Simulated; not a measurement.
# Na2Yb2Se4, PBEsol +U: a self-consistent calculation at fixed positions

Program: an electronic-structure code (development build), plane waves with its own PAW datasets. The cell is strained, with displaced atoms. It was generated, and needn't be a real material.

## Input

Lengths are in Å, energies in eV and positions fractional. Keys for the starting density, mixing and convergence are left out.

```yaml
crystal:
  lattice:
    - [6.174668, 3.563758, -0.004485]
    - [-2.055073, 3.558303, -0.001809]
    - [-0.003858, -2.377992, 7.032709]
  atoms:
    - { symbol: Na, position: [0.03945, 0.019251, 0.052514] }
    - { symbol: Na, position: [0.502448, 0.43455, 0.973137] }
    - { symbol: Yb, position: [0.257153, 0.747866, 0.508052] }
    - { symbol: Yb, position: [0.710968, 0.249237, 0.48381] }
    - { symbol: Se, position: [0.157305, 0.387669, 0.755773] }
    - { symbol: Se, position: [0.604399, 0.847544, 0.783586] }
    - { symbol: Se, position: [0.365944, 0.084099, 0.308578] }
    - { symbol: Se, position: [0.866489, 0.627072, 0.295377] }
  symmetry: { detect: false, time_reversal: true }
kpoints:
  mp_grid: { grid: [3, 5, 3], shift: [0.5, 0.5, 0.5] }
magnetization:
  spin_polarized: true
scf:
  occupations: { method: fermi_dirac }
  lower_state_search: "off"
hamiltonian:
  pseudopotentials: { kind: paw }
  xc: pbesol
  hubbard:
    projectors: all-electron-ortho-atomic
    sites: [{ species: Yb, l: f, u_eff: 2.39 }]
basis:
  ecutwfc: 420
```

## Result

- Free energy: -52010.9524 eV per cell, -6501.3690 eV per atom (its zero depends on the PAW datasets)
- Energy extrapolated to zero smearing: -52010.8443 eV per cell
- Valence electrons: 130
- k-points at the start of the run: 23
- Spin: collinear
- Total spin moment of the cell: about 0.1 μB

Electrons near each atom are the smooth valence density's integral over a sphere (radii in Å: Na 1.40, Yb 1.40, Se 1.40). The spheres may overlap, only waves up to 11 Å⁻¹ are summed, and the values aren't ionic charges. The spin moments are the program's own, from other spheres that don't overlap.

| Atom | Electrons | Spin moment, μB |
|---|---|---|
| Na 1 | 8.25 | 0.00 |
| Na 2 | 8.41 | 0.00 |
| Yb 3 | 22.08 | 0.51 |
| Yb 4 | 22.01 | -0.46 |
| Se 5 | 14.97 | 0.03 |
| Se 6 | 15.00 | -0.01 |
| Se 7 | 15.27 | 0.01 |
| Se 8 | 15.09 | -0.01 |

Long-wave Fourier components of the smooth valence density, as its integral over the cell times exp(-iG·r), in electrons:

| h k l | d, Å | Re | Im |
|---|---|---|---|
| 0 0 1 | 7.031 | -33.6 | -1.12 |
| 1 0 0 | 7.028 | -10.1 | -5.92 |
| 1 0 -1 | 5.449 | -2.04 | 8.07 |
| 1 0 1 | 4.600 | 9.68 | -5.45 |
| 0 1 -1 | 3.945 | 1.96 | 5.60 |
| 0 1 0 | 3.943 | 0.16 | 1.06 |
| 0 0 2 | 3.515 | 5.48 | 20.2 |
| 2 0 0 | 3.514 | -24.5 | -9.06 |
| 1 1 -1 | 3.511 | -13.0 | -0.28 |
| 1 -1 0 | 3.511 | -21.2 | -6.97 |
| 1 0 -2 | 3.379 | 2.40 | 12.0 |
| 2 0 -1 | 3.378 | 4.55 | -7.66 |
| 1 -1 1 | 3.374 | 2.46 | 12.9 |
| 1 1 0 | 3.371 | 1.83 | -0.39 |

This state isn't known to be the ground state.
